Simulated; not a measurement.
# Tm2Pd6, r2SCAN +U: a self-consistent calculation at fixed positions

Program: an electronic-structure code (development build), plane waves with its own PAW datasets. The cell matches entry 1522421 of the Crystallography Open Database, at 0.960 times its volume per atom.

## Input

Lengths are in Å, energies in eV and positions fractional. Keys for the starting density, mixing and convergence are left out.

```yaml
crystal:
  lattice:
    - [4.00063502, 0.0, 4.00063502]
    - [0.0, 4.00063502, 0.0]
    - [4.00063502, 0.0, -4.00063502]
  atoms:
    - { symbol: Tm, position: [0.0, 0.0, 0.0], spin: 2.0 }
    - { symbol: Tm, position: [0.5, 0.0, 0.5], spin: 2.0 }
    - { symbol: Pd, position: [0.25, 0.5, 0.75], spin: 1.0 }
    - { symbol: Pd, position: [0.75, 0.5, 0.25], spin: 1.0 }
    - { symbol: Pd, position: [0.0, 0.0, 0.5], spin: 1.0 }
    - { symbol: Pd, position: [0.5, 0.0, 0.0], spin: 1.0 }
    - { symbol: Pd, position: [0.25, 0.5, 0.25], spin: 1.0 }
    - { symbol: Pd, position: [0.75, 0.5, 0.75], spin: 1.0 }
kpoints:
  mp_grid: { grid: [3, 5, 3], shift: [0.5, 0.5, 0.5] }
magnetization:
  spin_polarized: true
scf:
  occupations: { method: fermi_dirac }
hamiltonian:
  pseudopotentials: { kind: paw }
  xc: r2scan
  hubbard:
    projectors: all-electron-ortho-atomic
    sites: [{ species: Tm, l: f, u_eff: 2.81 }]
basis:
  ecutwfc: 500
```

## Result

- Free energy: -67766.3028 eV per cell, -8470.7879 eV per atom (its zero depends on the PAW datasets)
- Energy extrapolated to zero smearing: -67766.2252 eV per cell
- Valence electrons: 154
- k-points at the start of the run: 23 (the crystal's symmetry wasn't imposed)
- Spin: collinear
- Total spin moment of the cell: about 4.2 μB

Electrons near each atom are the smooth valence density's integral over a sphere (radii in Å: Tm 1.40, Pd 1.40). The spheres may overlap, only waves up to 11 Å⁻¹ are summed, and the values aren't ionic charges. The spin moments are the program's own, from other spheres that don't overlap.

| Atom | Electrons | Spin moment, μB |
|---|---|---|
| Tm 1 | 20.95 | 2.00 |
| Tm 2 | 20.95 | 2.00 |
| Pd 3 | 17.47 | 0.01 |
| Pd 4 | 17.47 | 0.01 |
| Pd 5 | 17.47 | 0.01 |
| Pd 6 | 17.47 | 0.01 |
| Pd 7 | 17.47 | 0.01 |
| Pd 8 | 17.47 | 0.01 |

Long-wave Fourier components of the smooth valence density, as its integral over the cell times exp(-iG·r), in electrons:

| h k l | d, Å | Re | Im |
|---|---|---|---|
| 0 1 0 | 4.001 | 7.94 | 0.00 |
| 1 0 1 | 4.001 | 7.94 | 0.00 |
| 1 0 -1 | 4.001 | 7.94 | 0.00 |
| 0 0 2 | 2.829 | 7.81 | 0.00 |
| 1 1 1 | 2.829 | 7.80 | 0.00 |
| 1 1 -1 | 2.829 | 7.80 | 0.00 |
| 1 -1 1 | 2.829 | 7.81 | 0.00 |
| 1 -1 -1 | 2.829 | 7.81 | 0.00 |
| 2 0 0 | 2.829 | 7.79 | 0.00 |
| 0 1 2 | 2.310 | 80.0 | 0.00 |
| 0 1 -2 | 2.310 | 80.0 | 0.00 |
| 2 1 0 | 2.310 | 79.9 | 0.00 |
| 2 -1 0 | 2.310 | 80.0 | 0.00 |
| 0 2 0 | 2.000 | 67.3 | 0.00 |

This state isn't known to be the ground state. An open f shell has many self-consistent states, and a run often ends in a higher one.
